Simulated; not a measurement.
# Ba2Mn2P2S2, r2SCAN: a self-consistent calculation at fixed positions

Program: an electronic-structure code (development build), plane waves with its own PAW datasets. The cell is a known structure type with other elements put in, at an estimated volume. It was generated, and needn't be a real material.

## Input

Lengths are in Å, energies in eV and positions fractional. Keys for the starting density, mixing and convergence are left out.

```yaml
crystal:
  lattice:
    - [4.303712, 0.0, 0.0]
    - [0.0, 4.303712, 0.0]
    - [0.0, 0.0, 9.786992]
  atoms:
    - { symbol: Ba, position: [0.25, 0.25, 0.33343], spin: 0.0 }
    - { symbol: Ba, position: [0.75, 0.75, 0.66657], spin: 0.0 }
    - { symbol: Mn, position: [0.25, 0.75, 0.0], spin: 4.5 }
    - { symbol: Mn, position: [0.75, 0.25, 0.0], spin: -4.5 }
    - { symbol: P, position: [0.75, 0.75, 0.1444], spin: 0.0 }
    - { symbol: P, position: [0.25, 0.25, 0.8556], spin: 0.0 }
    - { symbol: S, position: [0.25, 0.75, 0.5], spin: 0.0 }
    - { symbol: S, position: [0.75, 0.25, 0.5], spin: 0.0 }
kpoints:
  mp_grid: { grid: [4, 4, 2], shift: [0.5, 0.5, 0.0] }
magnetization:
  spin_polarized: true
  magnetic_field: -54.64
scf:
  occupations: { method: fermi_dirac }
hamiltonian:
  pseudopotentials: { kind: paw }
  xc: r2scan
basis:
  ecutwfc: 500
```

## Result

- Free energy: -23072.8700 eV per cell, -2884.1087 eV per atom (its zero depends on the PAW datasets)
- Energy extrapolated to zero smearing: -23072.7831 eV per cell
- Valence electrons: 72
- k-points at the start of the run: 6
- Spin: collinear
- Total spin moment of the cell: about -0.1 μB

Electrons near each atom are the smooth valence density's integral over a sphere (radii in Å: Ba 1.40, Mn 1.40, P 1.39, S 1.32). The spheres may overlap, only waves up to 11 Å⁻¹ are summed, and the values aren't ionic charges. The spin moments are the program's own, from other spheres that don't overlap.

| Atom | Electrons | Spin moment, μB |
|---|---|---|
| Ba 1 | 7.59 | 0.00 |
| Ba 2 | 7.59 | 0.00 |
| Mn 3 | 14.04 | 4.00 |
| Mn 4 | 14.04 | -4.01 |
| P 5 | 4.47 | -0.01 |
| P 6 | 4.47 | -0.01 |
| S 7 | 5.49 | -0.01 |
| S 8 | 5.49 | -0.01 |

Long-wave Fourier components of the smooth valence density, as its integral over the cell times exp(-iG·r), in electrons:

| h k l | d, Å | Re | Im |
|---|---|---|---|
| 0 0 1 | 9.787 | 14.2 | 0.00 |
| 0 0 2 | 4.894 | 26.5 | 0.00 |
| 0 1 1 | 3.940 | -4.45 | 0.00 |
| 0 1 -1 | 3.940 | 4.45 | 0.00 |
| 1 0 1 | 3.940 | -4.45 | 0.00 |
| 1 0 -1 | 3.940 | 4.45 | 0.00 |
| 0 0 3 | 3.262 | 19.7 | 0.00 |
| 0 1 2 | 3.232 | 10.9 | 0.00 |
| 0 1 -2 | 3.232 | -10.9 | 0.00 |
| 1 0 2 | 3.232 | 10.9 | 0.00 |
| 1 0 -2 | 3.232 | -10.9 | 0.00 |
| 1 1 0 | 3.043 | 15.5 | 0.00 |
| 1 -1 0 | 3.043 | -15.5 | 0.00 |
| 1 1 1 | 2.906 | 16.3 | 0.00 |

This state isn't known to be the ground state.
